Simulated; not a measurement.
# CoS4Mo2, r2SCAN +U: a self-consistent calculation at fixed positions

Program: an electronic-structure code (development build), plane waves with its own PAW datasets. The cell is strained, with displaced atoms. It was generated, and needn't be a real material.

## Input

Lengths are in Å, energies in eV and positions fractional. Keys for the starting density, mixing and convergence are left out.

```yaml
crystal:
  lattice:
    - [0.007447, 3.35301, -0.017216]
    - [3.791437, -1.695229, 5.205973]
    - [2.904326, 0.033599, -5.18017]
  atoms:
    - { symbol: Co, position: [0.035908, 0.001261, 0.990007] }
    - { symbol: S, position: [0.380861, 0.719435, 0.029397] }
    - { symbol: S, position: [0.669119, 0.285993, 0.998211] }
    - { symbol: S, position: [0.092617, 0.19273, 0.437034] }
    - { symbol: S, position: [0.870828, 0.784933, 0.561799] }
    - { symbol: Mo, position: [0.231644, 0.511966, 0.294784] }
    - { symbol: Mo, position: [0.754336, 0.489037, 0.690939] }
kpoints:
  mp_grid: { grid: [6, 3, 4], shift: [0.0, 0.5, 0.5] }
magnetization:
  spin_polarized: true
scf:
  occupations: { method: fermi_dirac }
hamiltonian:
  pseudopotentials: { kind: paw }
  xc: r2scan
  hubbard:
    projectors: all-electron-ortho-atomic
    sites: [{ species: Co, l: d, u_eff: 6.24 }]
basis:
  ecutwfc: 500
```

## Result

- Free energy: -18692.8383 eV per cell, -2670.4055 eV per atom (its zero depends on the PAW datasets)
- Energy extrapolated to zero smearing: -18692.8072 eV per cell
- Valence electrons: 69
- k-points at the start of the run: 36
- Spin: collinear
- Total spin moment of the cell: about 1.8 μB

Electrons near each atom are the smooth valence density's integral over a sphere (radii in Å: Co 1.39, S 1.32, Mo 1.40). The spheres may overlap, only waves up to 11 Å⁻¹ are summed, and the values aren't ionic charges. The spin moments are the program's own, from other spheres that don't overlap.

| Atom | Electrons | Spin moment, μB |
|---|---|---|
| Co 1 | 16.53 | 1.80 |
| S 2 | 5.49 | -0.02 |
| S 3 | 5.58 | -0.02 |
| S 4 | 5.41 | -0.02 |
| S 5 | 5.58 | -0.01 |
| Mo 6 | 12.77 | 0.03 |
| Mo 7 | 12.63 | -0.01 |

Eigenvalues of the Hubbard occupation matrices (spin up; spin down):

- Co 1 3d: 0.95 0.97 0.98 0.98 0.98; 0.05 0.06 0.95 0.96 0.97

Long-wave Fourier components of the smooth valence density, as its integral over the cell times exp(-iG·r), in electrons:

| h k l | d, Å | Re | Im |
|---|---|---|---|
| 0 1 0 | 5.852 | -7.01 | 0.17 |
| 0 0 1 | 5.400 | 8.59 | -0.21 |
| 0 1 -1 | 5.187 | 18.9 | -1.47 |
| 0 1 1 | 3.337 | 15.3 | 0.81 |
| 1 -1 0 | 3.224 | 11.5 | -2.20 |
| 1 0 0 | 3.222 | 14.8 | -1.81 |
| 0 2 -1 | 3.187 | 10.5 | -0.36 |
| 0 1 -2 | 2.966 | 20.5 | -3.30 |
| 1 -1 1 | 2.933 | 21.5 | -0.03 |
| 0 2 0 | 2.926 | 18.5 | -0.73 |
| 1 0 -1 | 2.905 | 20.7 | -3.61 |
| 0 0 2 | 2.700 | 8.36 | -0.21 |
| 1 0 1 | 2.647 | -7.76 | -2.85 |
| 1 -1 -1 | 2.629 | -7.20 | -3.34 |

This state isn't known to be the ground state.
